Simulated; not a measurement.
# ReTi7O16, PBE +U: a self-consistent calculation at fixed positions

Program: an electronic-structure code (development build), plane waves with its own PAW datasets. The cell is a crystal's, with a point defect. It was generated, and needn't be a real material.

## Input

Lengths are in Å, energies in eV and positions fractional. Keys for the starting density, mixing and convergence are left out.

```yaml
crystal:
  lattice:
    - [4.54490028, 4.54490028, 0.0]
    - [-4.54490028, 4.54490028, 0.0]
    - [0.0, 0.0, 5.86292136]
  atoms:
    - { symbol: Re, position: [0.0, 0.0, 0.0], spin: 1.0 }
    - { symbol: Ti, position: [0.0, 0.0, 0.5] }
    - { symbol: Ti, position: [0.5, 0.5, 0.0] }
    - { symbol: Ti, position: [0.5, 0.5, 0.5] }
    - { symbol: Ti, position: [0.5, 0.0, 0.25] }
    - { symbol: Ti, position: [0.5, 0.0, 0.75] }
    - { symbol: Ti, position: [0.0, 0.5, 0.25] }
    - { symbol: Ti, position: [0.0, 0.5, 0.75] }
    - { symbol: O, position: [0.304, 0.0, 0.0] }
    - { symbol: O, position: [0.304, 0.0, 0.5] }
    - { symbol: O, position: [0.804, 0.5, 0.0] }
    - { symbol: O, position: [0.804, 0.5, 0.5] }
    - { symbol: O, position: [0.696, 0.0, 0.0] }
    - { symbol: O, position: [0.696, 0.0, 0.5] }
    - { symbol: O, position: [0.196, 0.5, 0.0] }
    - { symbol: O, position: [0.196, 0.5, 0.5] }
    - { symbol: O, position: [0.5, 0.696, 0.25] }
    - { symbol: O, position: [0.5, 0.696, 0.75] }
    - { symbol: O, position: [0.0, 0.196, 0.25] }
    - { symbol: O, position: [0.0, 0.196, 0.75] }
    - { symbol: O, position: [0.5, 0.304, 0.25] }
    - { symbol: O, position: [0.5, 0.304, 0.75] }
    - { symbol: O, position: [0.0, 0.804, 0.25] }
    - { symbol: O, position: [0.0, 0.804, 0.75] }
kpoints:
  mp_grid: { grid: [3, 3, 3], shift: [0.5, 0.5, 0.5] }
magnetization:
  spin_polarized: true
scf:
  occupations: { method: fermi_dirac }
hamiltonian:
  pseudopotentials: { kind: paw }
  xc: pbe
  hubbard:
    projectors: all-electron-ortho-atomic
    sites: [{ species: Re, l: d, u_eff: 6.49 }]
basis:
  ecutwfc: 420
total_charge: 2
```

## Result

- Free energy: -37487.2819 eV per cell, -1561.9701 eV per atom (its zero depends on the PAW datasets)
- Energy extrapolated to zero smearing: -37487.2674 eV per cell
- Valence electrons: 193
- k-points at the start of the run: 8
- Spin: collinear
- Total spin moment of the cell: about 1.1 μB

Electrons near each atom are the smooth valence density's integral over a sphere (radii in Å: Re 1.40, Ti 1.40, O 0.95). The spheres may overlap, only waves up to 11 Å⁻¹ are summed, and the values aren't ionic charges. The spin moments are the program's own, from other spheres that don't overlap.

| Atom | Electrons | Spin moment, μB |
|---|---|---|
| Re 1 | 14.31 | 0.72 |
| Ti 2 | 12.05 | 0.02 |
| Ti 3 | 12.03 | 0.00 |
| Ti 4 | 12.02 | 0.00 |
| Ti 5 | 12.02 | 0.01 |
| Ti 6 | 12.02 | 0.01 |
| Ti 7 | 12.04 | 0.02 |
| Ti 8 | 12.04 | 0.02 |
| O 9 | 5.80 | -0.06 |
| O 10 | 5.75 | -0.02 |
| O 11 | 5.76 | -0.01 |
| O 12 | 5.75 | -0.02 |
| O 13 | 5.80 | -0.06 |
| O 14 | 5.75 | -0.02 |
| O 15 | 5.76 | -0.01 |
| O 16 | 5.75 | -0.02 |
| O 17 | 5.76 | -0.01 |
| O 18 | 5.76 | -0.01 |
| O 19 | 5.80 | -0.02 |
| O 20 | 5.80 | -0.02 |
| O 21 | 5.76 | -0.01 |
| O 22 | 5.76 | -0.01 |
| O 23 | 5.80 | -0.02 |
| O 24 | 5.80 | -0.02 |

Eigenvalues of the Hubbard occupation matrices (spin up; spin down):

- Re 1 5d: 0.43 0.43 0.49 0.57 0.98; 0.20 0.29 0.31 0.40 0.41

Long-wave Fourier components of the smooth valence density, as its integral over the cell times exp(-iG·r), in electrons:

| h k l | d, Å | Re | Im |
|---|---|---|---|
| 0 1 0 | 6.428 | 2.04 | 0.00 |
| 1 0 0 | 6.428 | 2.12 | 0.00 |
| 0 0 1 | 5.863 | 2.07 | 0.00 |
| 1 1 0 | 4.545 | 1.70 | 0.00 |
| 1 -1 0 | 4.545 | 1.70 | 0.00 |
| 0 1 1 | 4.332 | 1.51 | 0.00 |
| 0 1 -1 | 4.332 | 1.51 | 0.00 |
| 1 0 1 | 4.332 | 1.69 | 0.00 |
| 1 0 -1 | 4.332 | 1.69 | 0.00 |
| 1 1 1 | 3.592 | 1.26 | 0.00 |
| 1 1 -1 | 3.592 | 1.26 | 0.00 |
| 1 -1 1 | 3.592 | 1.26 | 0.00 |
| 1 -1 -1 | 3.592 | 1.26 | 0.00 |
| 0 2 0 | 3.214 | 69.0 | 0.00 |

This state isn't known to be the ground state.
